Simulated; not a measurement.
# ScBa2OsO6, r2SCAN0: a self-consistent calculation at fixed positions

Program: an electronic-structure code (development build), plane waves with its own PAW datasets. The cell is a known structure type with other elements put in, at an estimated volume. It was generated, and needn't be a real material.

## Input

Lengths are in Å, energies in eV and positions fractional. Keys for the starting density, mixing and convergence are left out.

```yaml
crystal:
  lattice:
    - [0.0, 4.121436, 4.121436]
    - [4.121436, 0.0, 4.121436]
    - [4.121436, 4.121436, 0.0]
  atoms:
    - { symbol: Sc, position: [0.5, 0.5, 0.5] }
    - { symbol: Ba, position: [0.25, 0.25, 0.25] }
    - { symbol: Ba, position: [0.75, 0.75, 0.75] }
    - { symbol: Os, position: [0.0, 0.0, 0.0] }
    - { symbol: O, position: [0.767, 0.233, 0.233] }
    - { symbol: O, position: [0.233, 0.767, 0.233] }
    - { symbol: O, position: [0.233, 0.767, 0.767] }
    - { symbol: O, position: [0.767, 0.233, 0.767] }
    - { symbol: O, position: [0.233, 0.233, 0.767] }
    - { symbol: O, position: [0.767, 0.767, 0.233] }
kpoints:
  mp_grid: { grid: [2, 2, 2], shift: [0, 0, 0] }
magnetization:
  spin_polarized: false
scf:
  occupations: { method: fermi_dirac }
hamiltonian:
  pseudopotentials: { kind: paw }
  xc: r2scan0
basis:
  ecutwfc: 500
```

## Result

The hybrid ran on the mesh above. Its free energy and density were then corrected to a 4×4×4 mesh, by adding the change that an r2SCAN run showed between the two meshes.

- Free energy: -28881.7321 eV per cell, -2888.1732 eV per atom (its zero depends on the PAW datasets)
- Valence electrons: 83
- k-points at the start of the run: 3
- Spin: not polarised

Electrons near each atom are the smooth valence density's integral over a sphere (radii in Å: Sc 1.40, Ba 1.40, Os 1.40, O 0.95). The spheres may overlap, only waves up to 11 Å⁻¹ are summed, and the values aren't ionic charges.

| Atom | Electrons |
|---|---|
| Sc 1 | 9.59 |
| Ba 2 | 7.36 |
| Ba 3 | 7.36 |
| Os 4 | 15.86 |
| O 5 | 5.77 |
| O 6 | 5.77 |
| O 7 | 5.77 |
| O 8 | 5.77 |
| O 9 | 5.77 |
| O 10 | 5.77 |

Long-wave Fourier components of the smooth valence density, as its integral over the cell times exp(-iG·r), in electrons:

| h k l | d, Å | Re | Im |
|---|---|---|---|
| 0 0 1 | 4.759 | 7.39 | 0.00 |
| 0 1 0 | 4.759 | 7.39 | 0.00 |
| 1 0 0 | 4.759 | 7.39 | 0.00 |
| 1 1 1 | 4.759 | 7.39 | 0.00 |
| 0 1 1 | 4.121 | 19.0 | 0.00 |
| 1 0 1 | 4.121 | 19.0 | 0.00 |
| 1 1 0 | 4.121 | 19.0 | 0.00 |
| 0 1 -1 | 2.914 | 12.5 | 0.00 |
| 1 0 -1 | 2.914 | 12.5 | 0.00 |
| 1 1 2 | 2.914 | 12.5 | 0.00 |
| 1 2 1 | 2.914 | 12.5 | 0.00 |
| 1 -1 0 | 2.914 | 12.5 | 0.00 |
| 2 1 1 | 2.914 | 12.5 | 0.00 |
| 0 1 2 | 2.485 | 1.12 | 0.00 |

This state isn't known to be the ground state.
